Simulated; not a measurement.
# Au2Rb2I6, B3LYP: a self-consistent calculation at fixed positions

Program: an electronic-structure code (development build), plane waves with its own PAW datasets. The cell matches entry 2206809 of the Crystallography Open Database, at 0.983 times its volume per atom.

## Input

Lengths are in Å, energies in eV and positions fractional. Keys for the starting density, mixing and convergence are left out.

```yaml
crystal:
  lattice:
    - [3.352581, 3.943535, 5.868479]
    - [3.352581, -3.943535, 5.868479]
    - [8.675578, 0.0, 0.0]
  atoms:
    - { symbol: Au, position: [0.0, 0.0, 0.0] }
    - { symbol: Au, position: [0.5, 0.5, 0.5] }
    - { symbol: Rb, position: [0.7328, 0.7328, 0.7643] }
    - { symbol: Rb, position: [0.2672, 0.2672, 0.2357] }
    - { symbol: I, position: [0.27012, 0.80132, 0.18228] }
    - { symbol: I, position: [0.19868, 0.72988, 0.81772] }
    - { symbol: I, position: [0.72988, 0.19868, 0.81772] }
    - { symbol: I, position: [0.80132, 0.27012, 0.18228] }
    - { symbol: I, position: [0.71716, 0.71716, 0.35074] }
    - { symbol: I, position: [0.28284, 0.28284, 0.64926] }
kpoints:
  mp_grid: { grid: [2, 2, 1], shift: [0, 0, 0] }
magnetization:
  spin_polarized: false
scf:
  occupations: { method: gaussian, width: 0.0628 }
hamiltonian:
  pseudopotentials: { kind: paw }
  xc: b3lyp
basis:
  ecutwfc: 420
```

## Result

The hybrid ran on the mesh above. Its free energy and density were then corrected to a 3×3×3 mesh, by adding the change that a BLYP run showed between the two meshes.

- Free energy: -78063.3282 eV per cell, -7806.3328 eV per atom (its zero depends on the PAW datasets)
- Valence electrons: 158
- k-points at the start of the run: 3
- Spin: not polarised

Electrons near each atom are the smooth valence density's integral over a sphere (radii in Å: Au 1.40, Rb 1.40, I 1.40). The spheres may overlap, only waves up to 11 Å⁻¹ are summed, and the values aren't ionic charges.

| Atom | Electrons |
|---|---|
| Au 1 | 17.93 |
| Au 2 | 17.88 |
| Rb 3 | 7.43 |
| Rb 4 | 7.43 |
| I 5 | 15.12 |
| I 6 | 15.12 |
| I 7 | 15.12 |
| I 8 | 15.12 |
| I 9 | 15.17 |
| I 10 | 15.17 |

Long-wave Fourier components of the smooth valence density, as the integral over the cell of the density times exp(-iG·r), in electrons:

| h k l | d, Å | Re | Im |
|---|---|---|---|
| 0 0 1 | 7.533 | 8.53 | 0.00 |
| 0 1 0 | 6.546 | -2.09 | 0.00 |
| 1 0 0 | 6.546 | -2.09 | 0.00 |
| 1 1 1 | 6.426 | 6.92 | 0.00 |
| 1 1 0 | 5.869 | 45.1 | 0.00 |
| 0 1 1 | 5.799 | 46.7 | 0.00 |
| 1 0 1 | 5.799 | 46.7 | 0.00 |
| 0 1 -1 | 4.378 | 27.0 | 0.00 |
| 1 0 -1 | 4.378 | 27.0 | 0.00 |
| 1 1 2 | 4.278 | 10.6 | 0.00 |
| 1 -1 0 | 3.943 | 15.4 | 0.00 |
| 1 2 1 | 3.911 | 12.7 | 0.00 |
| 2 1 1 | 3.911 | 12.7 | 0.00 |
| 1 1 -1 | 3.804 | 54.5 | 0.00 |

This state isn't known to be the ground state.
